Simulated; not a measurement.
# Cr2O6K2, r2SCAN: a self-consistent calculation at fixed positions

Program: an electronic-structure code (development build), plane waves with its own PAW datasets. The cell is a known structure type with other elements put in, at an estimated volume. It was generated, and needn't be a real material.

## Input

Lengths are in Å, energies in eV and positions fractional. Keys for the starting density, mixing and convergence are left out.

```yaml
crystal:
  lattice:
    - [3.80629242, 0.0, 0.0]
    - [0.0, 3.80629242, 0.0]
    - [0.0, 0.0, 7.61258484]
  symmetry: { detect: false, time_reversal: true }
  atoms:
    - { symbol: Cr, position: [0.0, 0.0, 0.0], spin: 1.0 }
    - { symbol: Cr, position: [0.0, 0.0, 0.5], spin: 1.0 }
    - { symbol: O, position: [0.5, 0.0, 0.0] }
    - { symbol: O, position: [0.5, 0.0, 0.5] }
    - { symbol: O, position: [0.0, 0.5, 0.0] }
    - { symbol: O, position: [0.0, 0.5, 0.5] }
    - { symbol: O, position: [0.0, 0.0, 0.25] }
    - { symbol: O, position: [0.0, 0.0, 0.75] }
    - { symbol: K, position: [0.5, 0.5, 0.25] }
    - { symbol: K, position: [0.5, 0.5, 0.75] }
kpoints:
  mp_grid: { grid: [5, 5, 3], shift: [0.5, 0.5, 0.5] }
magnetization:
  spin_polarized: true
scf:
  occupations: { method: fermi_dirac }
hamiltonian:
  pseudopotentials: { kind: paw }
  xc: r2scan
basis:
  ecutwfc: 500
```

## Result

- Free energy: -13264.2358 eV per cell, -1326.4236 eV per atom (its zero depends on the PAW datasets)
- Energy extrapolated to zero smearing: -13264.1706 eV per cell
- Valence electrons: 82
- k-points at the start of the run: 38
- Spin: collinear
- Total spin moment of the cell: about 0.0 μB

Electrons near each atom are the smooth valence density's integral over a sphere (radii in Å: Cr 1.40, O 0.95, K 1.40). The spheres may overlap, only waves up to 11 Å⁻¹ are summed, and the values aren't ionic charges. The spin moments are the program's own, from other spheres that don't overlap.

| Atom | Electrons | Spin moment, μB |
|---|---|---|
| Cr 1 | 14.60 | -0.94 |
| Cr 2 | 14.60 | 0.94 |
| O 3 | 5.67 | 0.12 |
| O 4 | 5.67 | -0.12 |
| O 5 | 5.67 | 0.12 |
| O 6 | 5.67 | -0.12 |
| O 7 | 5.68 | 0.00 |
| O 8 | 5.68 | 0.00 |
| K 9 | 7.99 | 0.00 |
| K 10 | 7.99 | 0.00 |

Long-wave Fourier components of the smooth valence density, as its integral over the cell times exp(-iG·r), in electrons:

| h k l | d, Å | Re | Im |
|---|---|---|---|
| 0 0 2 | 3.806 | 18.6 | 0.00 |
| 0 1 0 | 3.806 | 18.7 | 0.00 |
| 1 0 0 | 3.806 | 18.7 | 0.00 |
| 0 1 2 | 2.692 | 17.7 | 0.00 |
| 0 1 -2 | 2.692 | 17.7 | 0.00 |
| 1 0 2 | 2.692 | 17.7 | 0.00 |
| 1 0 -2 | 2.692 | 17.7 | 0.00 |
| 1 1 0 | 2.692 | 17.7 | 0.00 |
| 1 -1 0 | 2.692 | 17.7 | 0.00 |
| 1 1 2 | 2.198 | -13.0 | 0.00 |
| 1 1 -2 | 2.198 | -13.0 | 0.00 |
| 1 -1 2 | 2.198 | -13.0 | 0.00 |
| 1 -1 -2 | 2.198 | -13.0 | 0.00 |
| 0 0 4 | 1.903 | 34.4 | 0.00 |

This state isn't known to be the ground state.
